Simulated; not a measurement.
# Lu2O6B2, PBE: a self-consistent calculation at fixed positions

Program: an electronic-structure code (development build), plane waves with its own PAW datasets. The cell is strained, with displaced atoms. It was generated, and needn't be a real material.

## Input

Lengths are in Å, energies in eV and positions fractional. Keys for the starting density, mixing and convergence are left out.

```yaml
crystal:
  lattice:
    - [2.393223, 4.144303, -0.004289]
    - [-2.392783, 4.144049, -0.00038]
    - [-2.397228, 1.378298, 5.253709]
  atoms:
    - { symbol: Lu, position: [0.984998, 0.005456, 0.004975] }
    - { symbol: Lu, position: [0.49454, 0.98578, 0.498093] }
    - { symbol: O, position: [0.970879, 0.792895, 0.742151] }
    - { symbol: O, position: [0.241174, 0.225751, 0.741787] }
    - { symbol: O, position: [0.529647, 0.505148, 0.744134] }
    - { symbol: O, position: [0.022222, 0.22571, 0.237233] }
    - { symbol: O, position: [0.745725, 0.794484, 0.24308] }
    - { symbol: O, position: [0.457143, 0.544495, 0.225529] }
    - { symbol: B, position: [0.259022, 0.49901, 0.742101] }
    - { symbol: B, position: [0.724343, 0.519095, 0.248762] }
kpoints:
  mp_grid: { grid: [5, 5, 4], shift: [0.0, 0.5, 0.0] }
magnetization:
  spin_polarized: false
scf:
  occupations: { method: fermi_dirac }
  lower_state_search: "off"
hamiltonian:
  pseudopotentials: { kind: paw }
  xc: pbe
basis:
  ecutwfc: 420
```

## Result

- Free energy: -33195.4123 eV per cell, -3319.5412 eV per atom (its zero depends on the PAW datasets)
- Energy extrapolated to zero smearing: -33195.4123 eV per cell
- Valence electrons: 92
- k-points at the start of the run: 51
- Spin: not polarised

Electrons near each atom are the smooth valence density's integral over a sphere (radii in Å: Lu 1.40, O 0.95, B 1.15). The spheres may overlap, only waves up to 11 Å⁻¹ are summed, and the values aren't ionic charges.

| Atom | Electrons |
|---|---|
| Lu 1 | 23.39 |
| Lu 2 | 23.20 |
| O 3 | 5.93 |
| O 4 | 5.95 |
| O 5 | 6.04 |
| O 6 | 5.92 |
| O 7 | 6.00 |
| O 8 | 6.09 |
| B 9 | 5.72 |
| B 10 | 5.96 |

Long-wave Fourier components of the smooth valence density, as the integral over the cell of the density times exp(-iG·r), in electrons:

| h k l | d, Å | Re | Im |
|---|---|---|---|
| 0 0 1 | 5.253 | 0.71 | -0.84 |
| 1 1 0 | 4.009 | 0.94 | -2.24 |
| 0 1 1 | 4.009 | 1.03 | -3.56 |
| 1 0 0 | 4.006 | -0.07 | 0.96 |
| 1 0 -1 | 3.671 | 28.3 | 2.62 |
| 0 1 0 | 3.667 | 29.3 | 2.53 |
| 1 1 1 | 3.666 | 28.7 | 2.77 |
| 1 1 -1 | 2.857 | 41.9 | 2.63 |
| 0 1 2 | 2.857 | 40.2 | 0.38 |
| 1 0 1 | 2.853 | 40.6 | 2.36 |
| 0 0 2 | 2.626 | 5.10 | -4.16 |
| 1 0 -2 | 2.511 | 0.16 | 1.88 |
| 0 1 -1 | 2.508 | -1.45 | -0.96 |
| 1 1 2 | 2.507 | -0.55 | -2.39 |

This state isn't known to be the ground state.
